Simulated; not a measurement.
# La2Cs2Cd2Se6, PBE: a self-consistent calculation at fixed positions

Program: an electronic-structure code (development build), plane waves with its own PAW datasets. The cell is a known structure type with other elements put in, then strained and with its atoms displaced. It was generated, and needn't be a real material.

## Input

Lengths are in Å, energies in eV and positions fractional. Keys for the starting density, mixing and convergence are left out.

```yaml
crystal:
  lattice:
    - [4.156213, 0.073996, -0.055157]
    - [1.942323, -7.953193, 0.050753]
    - [0.143695, 0.111208, -11.435587]
  atoms:
    - { symbol: La, position: [0.999128, 0.987375, 0.006383] }
    - { symbol: La, position: [0.004718, 0.968167, 0.48852] }
    - { symbol: Cs, position: [0.798963, 0.514116, 0.76315] }
    - { symbol: Cs, position: [0.309407, 0.480598, 0.227281] }
    - { symbol: Cd, position: [0.424825, 0.085941, 0.750759] }
    - { symbol: Cd, position: [0.504023, 0.909246, 0.247158] }
    - { symbol: Se, position: [0.360469, 0.257266, 0.957113] }
    - { symbol: Se, position: [0.590194, 0.741205, 0.446628] }
    - { symbol: Se, position: [0.57587, 0.76714, 0.053443] }
    - { symbol: Se, position: [0.348592, 0.241583, 0.551207] }
    - { symbol: Se, position: [0.009315, 0.881152, 0.776462] }
    - { symbol: Se, position: [0.949202, 0.116388, 0.253241] }
kpoints:
  mp_grid: { grid: [5, 3, 2], shift: [0.0, 0.0, 0.0] }
magnetization:
  spin_polarized: false
scf:
  occupations: { method: cold, width: 0.0453 }
  lower_state_search: "off"
hamiltonian:
  pseudopotentials: { kind: paw }
  xc: pbe
basis:
  ecutwfc: 420
```

## Result

- Free energy: -73180.5540 eV per cell, -6098.3795 eV per atom (its zero depends on the PAW datasets)
- Energy extrapolated to zero smearing: -73180.5540 eV per cell
- Valence electrons: 176
- k-points at the start of the run: 16
- Spin: not polarised

Electrons near each atom are the smooth valence density's integral over a sphere (radii in Å: La 1.40, Cs 1.40, Cd 1.40, Se 1.40). The spheres may overlap, only waves up to 11 Å⁻¹ are summed, and the values aren't ionic charges.

| Atom | Electrons |
|---|---|
| La 1 | 8.33 |
| La 2 | 8.25 |
| Cs 3 | 6.70 |
| Cs 4 | 6.70 |
| Cd 5 | 18.80 |
| Cd 6 | 18.92 |
| Se 7 | 15.04 |
| Se 8 | 15.14 |
| Se 9 | 15.23 |
| Se 10 | 15.01 |
| Se 11 | 15.15 |
| Se 12 | 15.14 |

Long-wave Fourier components of the smooth valence density, as its integral over the cell times exp(-iG·r), in electrons:

| h k l | d, Å | Re | Im |
|---|---|---|---|
| 0 0 1 | 11.431 | 4.81 | -2.41 |
| 0 1 0 | 7.985 | 58.4 | 2.76 |
| 0 1 -1 | 6.605 | -15.0 | 1.84 |
| 0 1 1 | 6.489 | 17.8 | -0.59 |
| 0 0 2 | 5.716 | -13.2 | 3.33 |
| 0 1 -2 | 4.690 | -19.1 | -1.67 |
| 0 1 2 | 4.607 | -26.9 | 2.76 |
| 1 0 0 | 4.054 | -31.0 | -11.1 |
| 0 2 0 | 3.993 | -13.9 | 5.18 |
| 1 1 0 | 3.986 | -29.9 | -8.69 |
| 1 0 1 | 3.857 | 13.7 | 6.38 |
| 0 0 3 | 3.810 | -7.53 | -2.59 |
| 0 2 -1 | 3.792 | -3.63 | 6.71 |
| 1 1 1 | 3.787 | -23.3 | -5.69 |

This state isn't known to be the ground state.
